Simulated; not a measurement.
# Tm2Pd4Si4, PBE: a self-consistent calculation at fixed positions

Program: an electronic-structure code (development build), plane waves with its own PAW datasets. The cell matches entry 1538946 of the Crystallography Open Database, at 0.973 times its volume per atom.

## Input

Lengths are in Å, energies in eV and positions fractional. Keys for the starting density, mixing and convergence are left out.

```yaml
crystal:
  lattice:
    - [0.0, 0.0, 9.79237577]
    - [-4.06083342, 4.06083342, 0.0]
    - [2.03041671, 2.03041671, -4.89618788]
  atoms:
    - { symbol: Tm, position: [0.0, 0.0, 0.0], spin: 2.0 }
    - { symbol: Tm, position: [0.5, 0.5, 0.0], spin: -2.0 }
    - { symbol: Pd, position: [0.0, 0.75, 0.5], spin: 1.0 }
    - { symbol: Pd, position: [0.5, 0.25, 0.5], spin: -1.0 }
    - { symbol: Pd, position: [0.0, 0.25, 0.5], spin: 1.0 }
    - { symbol: Pd, position: [0.5, 0.75, 0.5], spin: -1.0 }
    - { symbol: Si, position: [0.375, 0.0, 0.0] }
    - { symbol: Si, position: [0.875, 0.5, 0.0] }
    - { symbol: Si, position: [0.125, 0.5, 0.0] }
    - { symbol: Si, position: [0.625, 0.0, 0.0] }
kpoints:
  mp_grid: { grid: [4, 3, 6], shift: [0.0, 0.0, 0.5] }
magnetization:
  spin_polarized: true
scf:
  occupations: { method: fermi_dirac, width: 0.0103 }
hamiltonian:
  pseudopotentials: { kind: paw }
  xc: pbe
basis:
  ecutwfc: 420
```

## Result

- Free energy: -56265.7437 eV per cell, -5626.5744 eV per atom (its zero depends on the PAW datasets)
- Energy extrapolated to zero smearing: -56265.7409 eV per cell
- Valence electrons: 134
- k-points at the start of the run: 36 (the crystal's symmetry wasn't imposed)
- Spin: collinear
- Total spin moment of the cell: about 0.0 μB

Electrons near each atom are the smooth valence density's integral over a sphere (radii in Å: Tm 1.40, Pd 1.40, Si 1.40). The spheres may overlap, only waves up to 11 Å⁻¹ are summed, and the values aren't ionic charges. The spin moments are the program's own, from other spheres that don't overlap.

| Atom | Electrons | Spin moment, μB |
|---|---|---|
| Tm 1 | 20.80 | 1.41 |
| Tm 2 | 20.80 | -1.41 |
| Pd 3 | 17.75 | 0.00 |
| Pd 4 | 17.75 | 0.00 |
| Pd 5 | 17.75 | 0.00 |
| Pd 6 | 17.75 | 0.00 |
| Si 7 | 3.94 | 0.00 |
| Si 8 | 3.94 | 0.00 |
| Si 9 | 3.94 | 0.00 |
| Si 10 | 3.94 | 0.00 |

Long-wave Fourier components of the smooth valence density, as its integral over the cell times exp(-iG·r), in electrons:

| h k l | d, Å | Re | Im |
|---|---|---|---|
| 2 0 -1 | 4.896 | -21.5 | 0.00 |
| 1 1 0 | 3.751 | 30.2 | 0.00 |
| 1 -1 0 | 3.751 | 30.2 | 0.00 |
| 1 1 -1 | 3.751 | 30.2 | 0.00 |
| 1 -1 -1 | 3.751 | 30.2 | 0.00 |
| 0 0 1 | 2.871 | -10.6 | 0.00 |
| 0 2 0 | 2.871 | -10.6 | 0.00 |
| 3 1 -1 | 2.544 | 29.9 | 0.00 |
| 3 -1 -1 | 2.544 | 29.9 | 0.00 |
| 3 1 -2 | 2.544 | 29.9 | 0.00 |
| 3 -1 -2 | 2.544 | 29.9 | 0.00 |
| 2 0 0 | 2.477 | 66.6 | 0.00 |
| 2 2 -1 | 2.477 | 66.6 | 0.00 |
| 2 -2 -1 | 2.477 | 66.6 | 0.00 |

This state isn't known to be the ground state. An open f shell has many self-consistent states, and a run often ends in a higher one.
